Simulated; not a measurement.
# Cu2SrS2, r2SCANh: a self-consistent calculation at fixed positions

Program: an electronic-structure code (development build), plane waves with its own PAW datasets. The cell is a known structure type with other elements put in, then strained and with its atoms displaced. It was generated, and needn't be a real material.

## Input

Lengths are in Å, energies in eV and positions fractional. Keys for the starting density, mixing and convergence are left out.

```yaml
crystal:
  lattice:
    - [1.951204, 3.439766, -0.011406]
    - [-1.968437, 3.449716, 0.004571]
    - [-0.026451, -0.006533, 6.534649]
  atoms:
    - { symbol: Cu, position: [0.341629, 0.389996, 0.340868], spin: 1.0 }
    - { symbol: Cu, position: [0.628187, 0.643304, 0.627555], spin: 1.0 }
    - { symbol: Sr, position: [0.99848, 0.01011, 0.000909] }
    - { symbol: S, position: [0.344777, 0.299978, 0.756359] }
    - { symbol: S, position: [0.692379, 0.666501, 0.242718] }
kpoints:
  mp_grid: { grid: [3, 3, 2], shift: [0, 0, 0] }
magnetization:
  spin_polarized: true
scf:
  occupations: { method: fermi_dirac }
hamiltonian:
  pseudopotentials: { kind: paw }
  xc: r2scanh
basis:
  ecutwfc: 500
```

## Result

The hybrid ran on the mesh above. Its free energy and density were then corrected to a 5×5×3 mesh, by adding the change that an r2SCAN run showed between the two meshes.

- Free energy: -18632.1127 eV per cell, -3726.4225 eV per atom (its zero depends on the PAW datasets)
- Valence electrons: 60
- k-points at the start of the run: 10
- Spin: collinear, with every site's spin moment under 0.01 μB

Electrons near each atom are the smooth valence density's integral over a sphere (radii in Å: Cu 1.40, Sr 1.40, S 1.32). The spheres may overlap, only waves up to 11 Å⁻¹ are summed, and the values aren't ionic charges.

| Atom | Electrons |
|---|---|
| Cu 1 | 18.64 |
| Cu 2 | 18.54 |
| Sr 3 | 8.26 |
| S 4 | 5.53 |
| S 5 | 5.59 |

Long-wave Fourier components of the smooth valence density, as its integral over the cell times exp(-iG·r), in electrons:

| h k l | d, Å | Re | Im |
|---|---|---|---|
| 0 0 1 | 6.535 | -13.4 | -2.21 |
| 1 1 0 | 3.445 | -2.51 | -0.20 |
| 0 1 0 | 3.414 | -18.7 | 1.62 |
| 1 0 0 | 3.399 | -16.6 | -1.42 |
| 0 0 2 | 3.267 | -7.76 | -1.49 |
| 1 1 -1 | 3.050 | -11.7 | 1.98 |
| 1 1 1 | 3.045 | 25.3 | 2.01 |
| 0 1 1 | 3.034 | 5.83 | 0.21 |
| 1 0 -1 | 3.026 | 29.1 | 0.54 |
| 0 1 -1 | 3.018 | 28.2 | -6.72 |
| 1 0 1 | 3.006 | 2.67 | -1.81 |
| 1 1 -2 | 2.373 | 30.7 | -5.49 |
| 1 1 2 | 2.368 | -18.8 | -4.78 |
| 0 1 2 | 2.368 | 26.9 | 2.00 |

This state isn't known to be the ground state.
